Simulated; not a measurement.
# BiBa2Sb2, r2SCAN: a self-consistent calculation at fixed positions

Program: an electronic-structure code (development build), plane waves with its own PAW datasets. The cell matches entry 4311687 of the Crystallography Open Database, at 0.993 times its volume per atom.

## Input

Lengths are in Å, energies in eV and positions fractional. Keys for the starting density, mixing and convergence are left out.

```yaml
crystal:
  lattice:
    - [-2.395371, 3.834409, 4.937777]
    - [4.790741, 0.0, 0.0]
    - [2.395371, 3.834409, -4.937777]
  atoms:
    - { symbol: Bi, position: [0.0, 0.0, 0.0] }
    - { symbol: Ba, position: [0.72021, 0.22021, 0.27979] }
    - { symbol: Ba, position: [0.27979, 0.77979, 0.72021] }
    - { symbol: Sb, position: [0.7016, 0.5, 0.7016] }
    - { symbol: Sb, position: [0.2984, 0.5, 0.2984] }
kpoints:
  mp_grid: { grid: [3, 4, 3], shift: [0.5, 0.0, 0.5] }
magnetization:
  spin_polarized: false
scf:
  occupations: { method: fermi_dirac }
  lower_state_search: "off"
hamiltonian:
  pseudopotentials: { kind: paw }
  xc: r2scan
basis:
  ecutwfc: 500
```

## Result

- Free energy: -37343.3521 eV per cell, -7468.6704 eV per atom (its zero depends on the PAW datasets)
- Energy extrapolated to zero smearing: -37343.3282 eV per cell
- Valence electrons: 65
- k-points at the start of the run: 14
- Spin: not polarised

Electrons near each atom are the smooth valence density's integral over a sphere (radii in Å: Bi 1.40, Ba 1.40, Sb 1.40). The spheres may overlap, only waves up to 11 Å⁻¹ are summed, and the values aren't ionic charges.

| Atom | Electrons |
|---|---|
| Bi 1 | 12.81 |
| Ba 2 | 7.37 |
| Ba 3 | 7.37 |
| Sb 4 | 13.14 |
| Sb 5 | 13.14 |

Long-wave Fourier components of the smooth valence density, as its integral over the cell times exp(-iG·r), in electrons:

| h k l | d, Å | Re | Im |
|---|---|---|---|
| 0 0 1 | 6.057 | 2.09 | 0.00 |
| 1 0 0 | 6.057 | 2.09 | 0.00 |
| 1 0 -1 | 4.938 | 23.9 | 0.00 |
| 0 1 0 | 4.310 | -9.96 | 0.00 |
| 1 -1 -1 | 4.310 | -9.95 | 0.00 |
| 0 1 1 | 4.063 | 6.51 | 0.00 |
| 1 -1 0 | 4.063 | 6.51 | 0.00 |
| 1 0 1 | 3.834 | 2.18 | 0.00 |
| 0 1 -1 | 3.138 | 20.6 | 0.00 |
| 1 1 0 | 3.138 | 20.6 | 0.00 |
| 1 -1 -2 | 3.138 | 20.6 | 0.00 |
| 2 -1 -1 | 3.138 | 20.6 | 0.00 |
| 0 0 2 | 3.029 | -13.3 | 0.00 |
| 2 0 0 | 3.029 | -13.3 | 0.00 |

This state isn't known to be the ground state.
